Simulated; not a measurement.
# CBF5, HSE06: a self-consistent calculation at fixed positions

Program: an electronic-structure code (development build), plane waves with its own PAW datasets. The system is an isolated atom, molecule or cluster in a periodic box.

## Input

Lengths are in Å, energies in eV and positions fractional. Keys for the starting density, mixing and convergence are left out.

```yaml
crystal:
  lattice:
    - [12.234179, 0.0, 0.0]
    - [0.0, 12.889538, 0.0]
    - [0.0, 0.0, 12.018061]
  atoms:
    - { symbol: C, position: [0.460870182, 0.559838378, 0.536218933] }
    - { symbol: B, position: [0.542384857, 0.476016285, 0.488154058] }
    - { symbol: F, position: [0.389684731, 0.511948255, 0.603307663] }
    - { symbol: F, position: [0.512407409, 0.630128506, 0.589221031] }
    - { symbol: F, position: [0.402255057, 0.601016353, 0.449397017] }
    - { symbol: F, position: [0.610315269, 0.499949941, 0.396692337] }
    - { symbol: F, position: [0.545938311, 0.369871494, 0.532433898] }
kpoints:
  mp_grid: { grid: [1, 1, 1], shift: [0, 0, 0] }
magnetization:
  spin_polarized: false
scf:
  occupations: { method: fixed }
hamiltonian:
  pseudopotentials: { kind: paw }
  xc: hse06
basis:
  ecutwfc: 420
```

## Result

- Free energy: -4447.0350 eV per cell, -635.2907 eV per atom (its zero depends on the PAW datasets)
- Valence electrons: 42
- k-points at the start of the run: 1
- Spin: not polarised

Electrons near each atom are the smooth valence density's integral over a sphere (radii in Å: C 1.06, B 1.15, F 0.96). The spheres may overlap, only waves up to 11 Å⁻¹ are summed, and the values aren't ionic charges.

| Atom | Electrons |
|---|---|
| C 1 | 5.92 |
| B 2 | 4.14 |
| F 3 | 6.89 |
| F 4 | 6.96 |
| F 5 | 6.85 |
| F 6 | 6.78 |
| F 7 | 6.74 |

Long-wave Fourier components of the smooth valence density, as its integral over the cell times exp(-iG·r), in electrons:

| h k l | d, Å | Re | Im |
|---|---|---|---|
| 0 1 0 | 12.889 | -35.1 | 5.55 |
| 1 0 0 | 12.234 | -36.1 | -1.69 |
| 0 0 1 | 12.018 | -36.5 | 3.52 |
| 1 1 0 | 8.873 | 33.9 | -3.12 |
| 1 -1 0 | 8.873 | 25.6 | 6.37 |
| 0 1 1 | 8.790 | 29.3 | -6.65 |
| 0 1 -1 | 8.790 | 31.2 | -2.21 |
| 1 0 1 | 8.573 | 35.2 | -2.21 |
| 1 0 -1 | 8.573 | 27.9 | 5.34 |
| 1 1 1 | 7.138 | -32.6 | 4.25 |
| 1 1 -1 | 7.138 | -26.8 | 0.16 |
| 1 -1 1 | 7.138 | -27.1 | -2.40 |
| 1 -1 -1 | 7.138 | -16.8 | -8.07 |
| 0 2 0 | 6.445 | 18.8 | -8.87 |

This state isn't known to be the ground state.
